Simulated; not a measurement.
# SnTl2As2S6, PBE: a self-consistent calculation at fixed positions

Program: an electronic-structure code (development build), plane waves with its own PAW datasets. The cell matches entry 9012866 of the Crystallography Open Database, at 0.993 times its volume per atom.

## Input

Lengths are in Å, energies in eV and positions fractional. Keys for the starting density, mixing and convergence are left out.

```yaml
crystal:
  lattice:
    - [6.663319, 0.0, 0.0]
    - [-3.33166, 5.770604, 0.0]
    - [0.0, 0.0, 7.14611]
  atoms:
    - { symbol: Sn, position: [0.0, 0.0, 0.0] }
    - { symbol: Tl, position: [0.33333, 0.66667, 0.3823] }
    - { symbol: Tl, position: [0.66667, 0.33333, 0.6177] }
    - { symbol: As, position: [0.33333, 0.66667, 0.9266] }
    - { symbol: As, position: [0.66667, 0.33333, 0.0734] }
    - { symbol: S, position: [0.2051, 0.3346, 0.7684] }
    - { symbol: S, position: [0.6654, 0.8705, 0.7684] }
    - { symbol: S, position: [0.1295, 0.7949, 0.7684] }
    - { symbol: S, position: [0.7949, 0.6654, 0.2316] }
    - { symbol: S, position: [0.3346, 0.1295, 0.2316] }
    - { symbol: S, position: [0.8705, 0.2051, 0.2316] }
kpoints:
  mp_grid: { grid: [3, 3, 3], shift: [0.0, 0.0, 0.5] }
magnetization:
  spin_polarized: false
scf:
  occupations: { method: fermi_dirac }
  lower_state_search: "off"
hamiltonian:
  pseudopotentials: { kind: paw }
  xc: pbe
basis:
  ecutwfc: 420
```

## Result

- Free energy: -44040.4066 eV per cell, -4003.6733 eV per atom (its zero depends on the PAW datasets)
- Energy extrapolated to zero smearing: -44040.4055 eV per cell
- Valence electrons: 106
- k-points at the start of the run: 8
- Spin: not polarised

Electrons near each atom are the smooth valence density's integral over a sphere (radii in Å: Sn 1.40, Tl 1.40, As 1.40, S 1.32). The spheres may overlap, only waves up to 11 Å⁻¹ are summed, and the values aren't ionic charges.

| Atom | Electrons |
|---|---|
| Sn 1 | 12.27 |
| Tl 2 | 11.14 |
| Tl 3 | 11.14 |
| As 4 | 14.23 |
| As 5 | 14.23 |
| S 6 | 5.35 |
| S 7 | 5.35 |
| S 8 | 5.35 |
| S 9 | 5.35 |
| S 10 | 5.35 |
| S 11 | 5.35 |

Long-wave Fourier components of the smooth valence density, as its integral over the cell times exp(-iG·r), in electrons:

| h k l | d, Å | Re | Im |
|---|---|---|---|
| 0 0 1 | 7.146 | 23.7 | 0.00 |
| 1 0 0 | 5.771 | -7.69 | 0.00 |
| 1 -1 0 | 5.771 | -7.69 | 0.00 |
| 0 1 0 | 5.771 | -7.69 | 0.00 |
| 1 0 1 | 4.490 | 12.1 | 0.00 |
| 1 0 -1 | 4.490 | 2.01 | 0.00 |
| 1 -1 1 | 4.490 | 2.01 | 0.00 |
| 1 -1 -1 | 4.490 | 12.1 | 0.00 |
| 0 1 1 | 4.490 | 2.01 | 0.00 |
| 0 1 -1 | 4.490 | 12.1 | 0.00 |
| 0 0 2 | 3.573 | 4.29 | 0.00 |
| 2 -1 0 | 3.332 | 38.6 | 0.00 |
| 1 1 0 | 3.332 | 38.6 | 0.00 |
| 1 -2 0 | 3.332 | 38.6 | 0.00 |

This state isn't known to be the ground state.
